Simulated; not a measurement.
# TeRb2Cl6, r2SCAN: a self-consistent calculation at fixed positions

Program: an electronic-structure code (development build), plane waves with its own PAW datasets. The cell is strained, with displaced atoms. It was generated, and needn't be a real material.

## Input

Lengths are in Å, energies in eV and positions fractional. Keys for the starting density, mixing and convergence are left out.

```yaml
crystal:
  lattice:
    - [-0.104752, 4.972452, 5.014015]
    - [4.853864, -0.013275, 4.922538]
    - [4.851393, 4.878504, -0.010804]
  atoms:
    - { symbol: Te, position: [0.002909, 0.983781, 0.008185] }
    - { symbol: Rb, position: [0.267809, 0.27994, 0.199845] }
    - { symbol: Rb, position: [0.718596, 0.751944, 0.737135] }
    - { symbol: Cl, position: [0.796533, 0.218572, 0.227663] }
    - { symbol: Cl, position: [0.225346, 0.799387, 0.221883] }
    - { symbol: Cl, position: [0.227672, 0.770229, 0.765929] }
    - { symbol: Cl, position: [0.743808, 0.252267, 0.757007] }
    - { symbol: Cl, position: [0.226862, 0.256574, 0.765291] }
    - { symbol: Cl, position: [0.746466, 0.751494, 0.249719] }
kpoints:
  mp_grid: { grid: [3, 3, 3], shift: [0.0, 0.0, 0.0] }
magnetization:
  spin_polarized: false
scf:
  occupations: { method: fermi_dirac }
  lower_state_search: "off"
hamiltonian:
  pseudopotentials: { kind: paw }
  xc: r2scan
basis:
  ecutwfc: 500
```

## Result

- Free energy: -20062.4187 eV per cell, -2229.1576 eV per atom (its zero depends on the PAW datasets)
- Energy extrapolated to zero smearing: -20062.4187 eV per cell
- Valence electrons: 76
- k-points at the start of the run: 14
- Spin: not polarised

Electrons near each atom are the smooth valence density's integral over a sphere (radii in Å: Te 1.40, Rb 1.40, Cl 1.28). The spheres may overlap, only waves up to 11 Å⁻¹ are summed, and the values aren't ionic charges.

| Atom | Electrons |
|---|---|
| Te 1 | 14.57 |
| Rb 2 | 7.46 |
| Rb 3 | 7.45 |
| Cl 4 | 6.41 |
| Cl 5 | 6.44 |
| Cl 6 | 6.40 |
| Cl 7 | 6.28 |
| Cl 8 | 6.28 |
| Cl 9 | 6.28 |

Long-wave Fourier components of the smooth valence density, as the integral over the cell of the density times exp(-iG·r), in electrons:

| h k l | d, Å | Re | Im |
|---|---|---|---|
| 1 0 0 | 5.812 | 15.0 | -0.25 |
| 0 1 0 | 5.671 | 15.2 | 1.06 |
| 0 0 1 | 5.667 | 18.0 | -0.11 |
| 1 1 1 | 5.649 | 15.8 | 0.76 |
| 1 1 0 | 4.972 | 10.9 | -0.02 |
| 1 0 1 | 4.931 | 11.2 | -5.90 |
| 0 1 1 | 4.903 | 11.0 | -3.04 |
| 2 1 1 | 3.530 | 11.2 | -0.57 |
| 1 0 -1 | 3.528 | 11.9 | -1.21 |
| 1 -1 0 | 3.515 | 12.6 | -0.14 |
| 0 1 -1 | 3.474 | 11.4 | 0.54 |
| 1 2 1 | 3.456 | 11.3 | 0.45 |
| 1 1 2 | 3.440 | 11.2 | 2.21 |
| 2 1 0 | 3.029 | 13.4 | 0.22 |

This state isn't known to be the ground state.
